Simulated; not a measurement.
# B4Au2, PBE: a self-consistent calculation at fixed positions

Program: an electronic-structure code (development build), plane waves with its own PAW datasets. The cell is a known structure type with other elements put in, at an estimated volume. It was generated, and needn't be a real material.

## Input

Lengths are in Å, energies in eV and positions fractional. Keys for the starting density, mixing and convergence are left out.

```yaml
crystal:
  lattice:
    - [4.973815, 0.0, 0.0]
    - [0.0, 3.067811, 0.0]
    - [0.0, 0.0, 4.331342]
  atoms:
    - { symbol: B, position: [0.059, 0.25, 0.639] }
    - { symbol: B, position: [0.441, 0.25, 0.639] }
    - { symbol: B, position: [0.559, 0.75, 0.361] }
    - { symbol: B, position: [0.941, 0.75, 0.361] }
    - { symbol: Au, position: [0.25, 0.25, 0.1508] }
    - { symbol: Au, position: [0.75, 0.75, 0.8492] }
kpoints:
  mp_grid: { grid: [4, 6, 4], shift: [0.0, 0.5, 0.5] }
magnetization:
  spin_polarized: false
scf:
  occupations: { method: fermi_dirac }
  lower_state_search: "off"
hamiltonian:
  pseudopotentials: { kind: paw }
  xc: pbe
basis:
  ecutwfc: 420
```

## Result

- Free energy: -26917.2296 eV per cell, -4486.2049 eV per atom (its zero depends on the PAW datasets)
- Energy extrapolated to zero smearing: -26917.1983 eV per cell
- Valence electrons: 50
- k-points at the start of the run: 18
- Spin: not polarised

Electrons near each atom are the smooth valence density's integral over a sphere (radii in Å: B 1.15, Au 1.40). The spheres may overlap, only waves up to 11 Å⁻¹ are summed, and the values aren't ionic charges.

| Atom | Electrons |
|---|---|
| B 1 | 2.83 |
| B 2 | 2.83 |
| B 3 | 2.83 |
| B 4 | 2.83 |
| Au 5 | 18.11 |
| Au 6 | 18.11 |

Long-wave Fourier components of the smooth valence density, as its integral over the cell times exp(-iG·r), in electrons:

| h k l | d, Å | Re | Im |
|---|---|---|---|
| 0 0 1 | 4.331 | 12.0 | 0.00 |
| 1 0 1 | 3.266 | -18.5 | 0.00 |
| 1 0 -1 | 3.266 | 18.5 | 0.00 |
| 1 1 0 | 2.611 | -21.8 | 0.00 |
| 1 -1 0 | 2.611 | 21.8 | 0.00 |
| 0 1 1 | 2.503 | -12.9 | 0.00 |
| 0 1 -1 | 2.503 | 12.9 | 0.00 |
| 2 0 0 | 2.487 | -16.6 | 0.00 |
| 1 1 1 | 2.236 | -9.07 | 0.00 |
| 1 1 -1 | 2.236 | -9.07 | 0.00 |
| 1 -1 1 | 2.236 | 9.07 | 0.00 |
| 1 -1 -1 | 2.236 | 9.07 | 0.00 |
| 0 0 2 | 2.166 | -5.44 | 0.00 |
| 2 0 1 | 2.157 | -10.4 | 0.00 |

This state isn't known to be the ground state.
